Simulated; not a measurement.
# Yb2In2, PBE +U: a self-consistent calculation at fixed positions

Program: an electronic-structure code (development build), plane waves with its own PAW datasets. The cell matches entry 1538827 of the Crystallography Open Database, at 0.999 times its volume per atom.

## Input

Lengths are in Å, energies in eV and positions fractional. Keys for the starting density, mixing and convergence are left out.

```yaml
crystal:
  lattice:
    - [3.80645826, 3.80645826, 0.0]
    - [0.0, 3.80645826, 3.80645826]
    - [3.80645826, 0.0, 3.80645826]
  atoms:
    - { symbol: Yb, position: [0.25, 0.25, 0.25] }
    - { symbol: Yb, position: [0.75, 0.75, 0.75] }
    - { symbol: In, position: [0.0, 0.0, 0.0] }
    - { symbol: In, position: [0.5, 0.5, 0.5] }
kpoints:
  mp_grid: { grid: [4, 4, 4], shift: [0.0, 0.0, 0.0] }
magnetization:
  spin_polarized: true
scf:
  occupations: { method: fermi_dirac, width: 0.1275 }
hamiltonian:
  pseudopotentials: { kind: paw }
  xc: pbe
  hubbard:
    projectors: all-electron-ortho-atomic
    sites: [{ species: Yb, l: f, u: 4.25, j: 0.64 }]
basis:
  ecutwfc: 420
```

## Result

- Free energy: -38787.0858 eV per cell, -9696.7714 eV per atom (its zero depends on the PAW datasets)
- Energy extrapolated to zero smearing: -38787.0251 eV per cell
- Valence electrons: 74
- k-points at the start of the run: 8
- Spin: collinear, with every site's spin moment under 0.01 μB

Electrons near each atom are the smooth valence density's integral over a sphere (radii in Å: Yb 1.40, In 1.40). The spheres may overlap, only waves up to 11 Å⁻¹ are summed, and the values aren't ionic charges.

| Atom | Electrons |
|---|---|
| Yb 1 | 22.07 |
| Yb 2 | 22.07 |
| In 3 | 11.48 |
| In 4 | 11.48 |

Long-wave Fourier components of the smooth valence density, as its integral over the cell times exp(-iG·r), in electrons:

| h k l | d, Å | Re | Im |
|---|---|---|---|
| 0 1 1 | 3.807 | -19.0 | 0.00 |
| 1 0 1 | 3.807 | -19.0 | 0.00 |
| 1 1 0 | 3.807 | -19.0 | 0.00 |
| 0 1 -1 | 2.692 | 44.4 | 0.00 |
| 1 0 -1 | 2.692 | 44.4 | 0.00 |
| 1 1 2 | 2.692 | 44.4 | 0.00 |
| 1 2 1 | 2.692 | 44.4 | 0.00 |
| 1 -1 0 | 2.692 | 44.4 | 0.00 |
| 2 1 1 | 2.692 | 44.4 | 0.00 |
| 0 0 2 | 2.198 | -15.8 | 0.00 |
| 0 2 0 | 2.198 | -15.8 | 0.00 |
| 2 0 0 | 2.198 | -15.8 | 0.00 |
| 2 2 2 | 2.198 | -15.8 | 0.00 |
| 0 2 2 | 1.903 | 31.5 | 0.00 |

This state isn't known to be the ground state.
